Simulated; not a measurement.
# S8La6, r2SCAN: a self-consistent calculation at fixed positions

Program: an electronic-structure code (development build), plane waves with its own PAW datasets. The cell is a known structure type with other elements put in, then strained and with its atoms displaced. It was generated, and needn't be a real material.

## Input

Lengths are in Å, energies in eV and positions fractional. Keys for the starting density, mixing and convergence are left out.

```yaml
crystal:
  lattice:
    - [-4.198376, 4.271086, 4.441391]
    - [4.360972, -4.103018, 4.435918]
    - [4.4589, 4.363542, -4.273322]
  atoms:
    - { symbol: S, position: [0.14765, 0.152377, 0.155602] }
    - { symbol: S, position: [0.847333, 0.517576, 0.005978] }
    - { symbol: S, position: [0.486262, 0.996769, 0.35367] }
    - { symbol: S, position: [0.003097, 0.857098, 0.501459] }
    - { symbol: S, position: [0.356375, 0.506523, 0.007084] }
    - { symbol: S, position: [0.645307, 0.647721, 0.650806] }
    - { symbol: S, position: [0.006429, 0.353509, 0.510809] }
    - { symbol: S, position: [0.495422, 0.999623, 0.852153] }
    - { symbol: La, position: [0.235489, 0.615621, 0.371116] }
    - { symbol: La, position: [0.369795, 0.25443, 0.62358] }
    - { symbol: La, position: [0.746202, 0.866804, 0.117964] }
    - { symbol: La, position: [0.116563, 0.745909, 0.879828] }
    - { symbol: La, position: [0.628022, 0.375052, 0.250822] }
    - { symbol: La, position: [0.884645, 0.123568, 0.760626] }
kpoints:
  mp_grid: { grid: [3, 3, 3], shift: [0.0, 0.0, 0.5] }
magnetization:
  spin_polarized: false
scf:
  occupations: { method: gaussian, width: 0.1113 }
  lower_state_search: "off"
hamiltonian:
  pseudopotentials: { kind: paw }
  xc: r2scan
basis:
  ecutwfc: 500
```

## Result

- Free energy: -44868.7182 eV per cell, -3204.9084 eV per atom (its zero depends on the PAW datasets)
- Energy extrapolated to zero smearing: -44868.6836 eV per cell
- Valence electrons: 114
- k-points at the start of the run: 14
- Spin: not polarised

Electrons near each atom are the smooth valence density's integral over a sphere (radii in Å: S 1.32, La 1.40). The spheres may overlap, only waves up to 11 Å⁻¹ are summed, and the values aren't ionic charges.

| Atom | Electrons |
|---|---|
| S 1 | 5.42 |
| S 2 | 5.45 |
| S 3 | 5.39 |
| S 4 | 5.43 |
| S 5 | 5.43 |
| S 6 | 5.41 |
| S 7 | 5.43 |
| S 8 | 5.40 |
| La 9 | 8.16 |
| La 10 | 8.17 |
| La 11 | 8.17 |
| La 12 | 8.16 |
| La 13 | 8.14 |
| La 14 | 8.14 |

Long-wave Fourier components of the smooth valence density, as its integral over the cell times exp(-iG·r), in electrons:

| h k l | d, Å | Re | Im |
|---|---|---|---|
| 0 1 0 | 6.360 | -1.05 | 0.75 |
| 0 0 1 | 6.348 | 0.88 | -0.23 |
| 1 0 0 | 6.298 | 1.25 | -0.86 |
| 1 0 -1 | 6.141 | 0.23 | 1.35 |
| 0 1 -1 | 6.070 | 0.17 | 0.84 |
| 1 -1 0 | 5.986 | 1.64 | -0.60 |
| 1 1 -1 | 4.434 | 0.18 | 0.08 |
| 1 -1 -1 | 4.402 | 1.01 | -0.82 |
| 1 -1 1 | 4.309 | -0.44 | 0.97 |
| 0 1 1 | 3.728 | 1.69 | 9.97 |
| 1 1 0 | 3.728 | 0.20 | 8.04 |
| 1 0 1 | 3.687 | 0.98 | 9.54 |
| 1 0 -2 | 3.593 | -1.46 | -7.82 |
| 2 0 -1 | 3.566 | 2.10 | -8.22 |

This state isn't known to be the ground state.
